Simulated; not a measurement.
# Fe2Cl2O2, RPBE: a self-consistent calculation at fixed positions

Program: an electronic-structure code (development build), plane waves with its own PAW datasets. The cell matches entry 1010645 of the Crystallography Open Database, at 1.012 times its volume per atom.

## Input

Lengths are in Å, energies in eV and positions fractional. Keys for the starting density, mixing and convergence are left out.

```yaml
crystal:
  lattice:
    - [3.764922, 0.0, 0.0]
    - [0.0, 7.68044, 0.0]
    - [0.0, 0.0, 3.313131]
  atoms:
    - { symbol: Fe, position: [0.0, 0.097, 0.5], spin: 4, spin_axis: [1.0, 0.0, 0.0] }
    - { symbol: Fe, position: [0.5, 0.903, 0.0], spin: 4, spin_axis: [-0.5, 0.86602, 0.0] }
    - { symbol: Cl, position: [0.0, 0.305, 0.0] }
    - { symbol: Cl, position: [0.5, 0.695, 0.5] }
    - { symbol: O, position: [0.0, 0.917, 0.0] }
    - { symbol: O, position: [0.5, 0.083, 0.5] }
kpoints:
  mp_grid: { grid: [5, 3, 5], shift: [0.0, 0.0, 0.0] }
magnetization:
  noncollinear: true
  spin_orbit: false
scf:
  occupations: { method: fermi_dirac }
hamiltonian:
  pseudopotentials: { kind: paw }
  xc: rpbe
total_charge: 2
basis:
  ecutwfc: 420
```

## Result

- Free energy: -12287.4886 eV per cell, -2047.9148 eV per atom (its zero depends on the PAW datasets)
- Energy extrapolated to zero smearing: -12287.3989 eV per cell
- Valence electrons: 56
- k-points at the start of the run: 18
- Spin: spinor wavefunctions
- Total spin moment of the cell: about (0.0, 0.1, 0.0) μB

Electrons near each atom are the smooth valence density's integral over a sphere (radii in Å: Fe 1.40, Cl 1.28, O 0.95). The spheres may overlap, only waves up to 11 Å⁻¹ are summed, and the values aren't ionic charges. The spin moments are the program's own, under a smooth weight round each atom that overlaps its neighbours', so an atom can show some of a neighbour's spin and they needn't add up to the total.

| Atom | Electrons | Spin moment (x, y, z), μB |
|---|---|---|
| Fe 1 | 15.77 | 2.61, -1.48, 0.00 |
| Fe 2 | 15.77 | -2.59, 1.52, 0.00 |
| Cl 3 | 5.91 | 0.17, -0.10, 0.00 |
| Cl 4 | 5.91 | -0.17, 0.10, 0.00 |
| O 5 | 5.58 | -0.26, 0.15, 0.00 |
| O 6 | 5.58 | 0.26, -0.15, 0.00 |

Long-wave Fourier components of the smooth valence density, as its integral over the cell times exp(-iG·r), in electrons:

| h k l | d, Å | Re | Im |
|---|---|---|---|
| 0 1 0 | 7.680 | 29.9 | 0.00 |
| 0 2 0 | 3.840 | 6.64 | 0.00 |
| 1 1 0 | 3.381 | 0.00 | -16.2 |
| 1 -1 0 | 3.381 | 0.00 | 16.2 |
| 0 1 1 | 3.042 | 0.00 | 10.7 |
| 0 1 -1 | 3.042 | 0.00 | 10.7 |
| 1 2 0 | 2.688 | 0.00 | -9.34 |
| 1 -2 0 | 2.688 | 0.00 | 9.34 |
| 0 3 0 | 2.560 | -0.85 | 0.00 |
| 0 2 1 | 2.509 | 0.00 | 28.4 |
| 0 2 -1 | 2.509 | 0.00 | 28.4 |
| 1 0 1 | 2.487 | -7.36 | 0.00 |
| 1 0 -1 | 2.487 | -7.36 | 0.00 |
| 1 1 1 | 2.366 | -10.8 | 0.00 |

This state isn't known to be the ground state.
